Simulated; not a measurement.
# Cu4Lu4O8, PBE +U: a self-consistent calculation at fixed positions

Program: an electronic-structure code (development build), plane waves with its own PAW datasets. The cell is a known structure type with other elements put in, at an estimated volume. It was generated, and needn't be a real material.

## Input

Lengths are in Å, energies in eV and positions fractional. Keys for the starting density, mixing and convergence are left out.

```yaml
crystal:
  lattice:
    - [0.0, 5.7319192, 0.0]
    - [3.3093283, 0.0, 0.0]
    - [0.0, 0.0, 11.73123284]
  atoms:
    - { symbol: Cu, position: [0.33335, 0.99995, 0.25] }
    - { symbol: Cu, position: [0.83335, 0.49995, 0.25] }
    - { symbol: Cu, position: [0.16665, 0.49995, 0.75] }
    - { symbol: Cu, position: [0.66665, 0.99995, 0.75] }
    - { symbol: Lu, position: [0.0, 0.0, 0.0] }
    - { symbol: Lu, position: [0.5, 0.5, 0.0] }
    - { symbol: Lu, position: [0.0, 0.0, 0.5] }
    - { symbol: Lu, position: [0.5, 0.5, 0.5] }
    - { symbol: O, position: [0.33335, 0.99995, 0.0895] }
    - { symbol: O, position: [0.83335, 0.49995, 0.0895] }
    - { symbol: O, position: [0.16665, 0.49995, 0.5895] }
    - { symbol: O, position: [0.66665, 0.99995, 0.5895] }
    - { symbol: O, position: [0.33335, 0.99995, 0.4105] }
    - { symbol: O, position: [0.83335, 0.49995, 0.4105] }
    - { symbol: O, position: [0.1667, 0.5, 0.9105] }
    - { symbol: O, position: [0.6667, 0.0, 0.9105] }
kpoints:
  mp_grid: { grid: [3, 5, 2], shift: [0.5, 0.5, 0.5] }
magnetization:
  spin_polarized: true
scf:
  occupations: { method: fermi_dirac, width: 0.0266 }
hamiltonian:
  pseudopotentials: { kind: paw }
  xc: pbe
  hubbard:
    projectors: all-electron-ortho-atomic
    sites: [{ species: Cu, l: d, u: 3.04, j: 0.84 }]
basis:
  ecutwfc: 420
```

## Result

- Free energy: -89985.4417 eV per cell, -5624.0901 eV per atom (its zero depends on the PAW datasets)
- Energy extrapolated to zero smearing: -89985.4417 eV per cell
- Valence electrons: 224
- k-points at the start of the run: 15
- Spin: collinear, with every site's spin moment under 0.01 μB

Electrons near each atom are the smooth valence density's integral over a sphere (radii in Å: Cu 1.40, Lu 1.40, O 0.95). The spheres may overlap, only waves up to 11 Å⁻¹ are summed, and the values aren't ionic charges.

| Atom | Electrons |
|---|---|
| Cu 1 | 18.78 |
| Cu 2 | 18.78 |
| Cu 3 | 18.78 |
| Cu 4 | 18.78 |
| Lu 5 | 23.35 |
| Lu 6 | 23.35 |
| Lu 7 | 23.35 |
| Lu 8 | 23.35 |
| O 9 | 5.79 |
| O 10 | 5.79 |
| O 11 | 5.79 |
| O 12 | 5.79 |
| O 13 | 5.79 |
| O 14 | 5.79 |
| O 15 | 5.79 |
| O 16 | 5.79 |

Long-wave Fourier components of the smooth valence density, as the integral over the cell of the density times exp(-iG·r), in electrons:

| h k l | d, Å | Re | Im |
|---|---|---|---|
| 0 0 2 | 5.866 | 37.9 | 0.00 |
| 0 0 4 | 2.933 | 104 | 0.00 |
| 1 1 0 | 2.866 | 21.0 | -0.01 |
| 1 -1 0 | 2.866 | 21.0 | 0.01 |
| 2 0 0 | 2.866 | 21.0 | 0.00 |
| 1 1 1 | 2.784 | -64.5 | -0.02 |
| 1 1 -1 | 2.784 | 64.5 | 0.02 |
| 1 -1 1 | 2.784 | -64.5 | 0.02 |
| 1 -1 -1 | 2.784 | 64.5 | -0.02 |
| 2 0 1 | 2.784 | 64.5 | 0.00 |
| 2 0 -1 | 2.784 | -64.5 | 0.00 |
| 1 1 2 | 2.575 | 82.5 | 0.01 |
| 1 1 -2 | 2.575 | 82.5 | 0.00 |
| 1 -1 2 | 2.575 | 82.5 | -0.01 |

This state isn't known to be the ground state.
